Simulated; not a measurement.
# Se4Sn2N, r2SCAN: a self-consistent calculation at fixed positions

Program: an electronic-structure code (development build), plane waves with its own PAW datasets. The cell is a known structure type with other elements put in, at an estimated volume. It was generated, and needn't be a real material.

## Input

Lengths are in Å, energies in eV and positions fractional. Keys for the starting density, mixing and convergence are left out.

```yaml
crystal:
  lattice:
    - [0.0, 3.840975, 0.0]
    - [6.482849, -1.920488, 0.0]
    - [3.140966, 0.0, -5.818797]
  atoms:
    - { symbol: Se, position: [0.118, 0.236, 0.545] }
    - { symbol: Se, position: [0.882, 0.764, 0.455] }
    - { symbol: Se, position: [0.634, 0.268, 0.019] }
    - { symbol: Se, position: [0.366, 0.732, 0.981] }
    - { symbol: Sn, position: [0.734, 0.468, 0.288] }
    - { symbol: Sn, position: [0.266, 0.532, 0.712] }
    - { symbol: "N", position: [0.0, 0.0, 0.0] }
kpoints:
  mp_grid: { grid: [5, 3, 3], shift: [0.0, 0.0, 0.5] }
magnetization:
  spin_polarized: false
scf:
  occupations: { method: fermi_dirac }
  lower_state_search: "off"
hamiltonian:
  pseudopotentials: { kind: paw }
  xc: r2scan
basis:
  ecutwfc: 500
```

## Result

- Free energy: -34370.0860 eV per cell, -4910.0123 eV per atom (its zero depends on the PAW datasets)
- Energy extrapolated to zero smearing: -34370.0172 eV per cell
- Valence electrons: 97
- k-points at the start of the run: 23
- Spin: not polarised

Electrons near each atom are the smooth valence density's integral over a sphere (radii in Å: Se 1.40, Sn 1.40, N 1.02). The spheres may overlap, only waves up to 11 Å⁻¹ are summed, and the values aren't ionic charges.

| Atom | Electrons |
|---|---|
| Se 1 | 15.20 |
| Se 2 | 15.20 |
| Se 3 | 15.01 |
| Se 4 | 15.01 |
| Sn 5 | 12.40 |
| Sn 6 | 12.40 |
| N 7 | 4.28 |

Long-wave Fourier components of the smooth valence density, as its integral over the cell times exp(-iG·r), in electrons:

| h k l | d, Å | Re | Im |
|---|---|---|---|
| 0 0 1 | 5.819 | -0.05 | 0.00 |
| 0 1 0 | 5.705 | -18.9 | 0.00 |
| 0 1 1 | 5.622 | 4.32 | 0.00 |
| 1 -1 0 | 3.640 | 3.71 | 0.00 |
| 1 0 0 | 3.640 | 3.71 | 0.00 |
| 0 1 -1 | 3.354 | 2.85 | 0.00 |
| 1 0 1 | 3.321 | -4.35 | 0.00 |
| 1 -1 -1 | 3.321 | -4.34 | 0.00 |
| 0 1 2 | 3.304 | 1.81 | 0.00 |
| 0 2 1 | 3.241 | 7.57 | 0.00 |
| 0 0 2 | 2.909 | 27.9 | 0.00 |
| 1 -1 1 | 2.895 | -46.7 | 0.00 |
| 1 0 -1 | 2.895 | -46.7 | 0.00 |
| 0 2 0 | 2.852 | -23.6 | 0.00 |

This state isn't known to be the ground state.
